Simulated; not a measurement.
# SmAs, PBE: a self-consistent calculation at fixed positions

Program: an electronic-structure code (development build), plane waves with its own PAW datasets. The cell matches entry 9008714 of the Crystallography Open Database, at 1.032 times its volume per atom.

## Input

Lengths are in Å, energies in eV and positions fractional. Keys for the starting density, mixing and convergence are left out.

```yaml
crystal:
  lattice:
    - [0.0, 2.992005, 2.992005]
    - [2.992005, 0.0, 2.992005]
    - [2.992005, 2.992005, 0.0]
  atoms:
    - { symbol: Sm, position: [0.0, 0.0, 0.0] }
    - { symbol: As, position: [0.5, 0.5, 0.5] }
kpoints:
  mp_grid: { grid: [5, 5, 5], shift: [0.0, 0.0, 0.0] }
magnetization:
  spin_polarized: false
scf:
  occupations: { method: fermi_dirac }
  lower_state_search: "off"
hamiltonian:
  pseudopotentials: { kind: paw }
  xc: pbe
basis:
  ecutwfc: 420
```

## Result

- Free energy: -13099.0000 eV per cell, -6549.5000 eV per atom (its zero depends on the PAW datasets)
- Energy extrapolated to zero smearing: -13098.5931 eV per cell
- Valence electrons: 31
- k-points at the start of the run: 10
- Spin: not polarised

Electrons near each atom are the smooth valence density's integral over a sphere (radii in Å: Sm 1.40, As 1.40). The spheres may overlap, only waves up to 11 Å⁻¹ are summed, and the values aren't ionic charges.

| Atom | Electrons |
|---|---|
| Sm 1 | 13.64 |
| As 2 | 14.17 |

Long-wave Fourier components of the smooth valence density, as its integral over the cell times exp(-iG·r), in electrons:

| h k l | d, Å | Re | Im |
|---|---|---|---|
| 0 0 1 | 3.455 | -1.25 | 0.00 |
| 0 1 0 | 3.455 | -1.25 | 0.00 |
| 1 0 0 | 3.455 | -1.25 | 0.00 |
| 1 1 1 | 3.455 | -1.25 | 0.00 |
| 0 1 1 | 2.992 | 18.7 | 0.00 |
| 1 0 1 | 2.992 | 18.7 | 0.00 |
| 1 1 0 | 2.992 | 18.7 | 0.00 |
| 0 1 -1 | 2.116 | 13.1 | 0.00 |
| 1 0 -1 | 2.116 | 13.1 | 0.00 |
| 1 1 2 | 2.116 | 13.1 | 0.00 |
| 1 2 1 | 2.116 | 13.1 | 0.00 |
| 1 -1 0 | 2.116 | 13.1 | 0.00 |
| 2 1 1 | 2.116 | 13.1 | 0.00 |
| 0 1 2 | 1.804 | -2.14 | 0.00 |

This state isn't known to be the ground state.
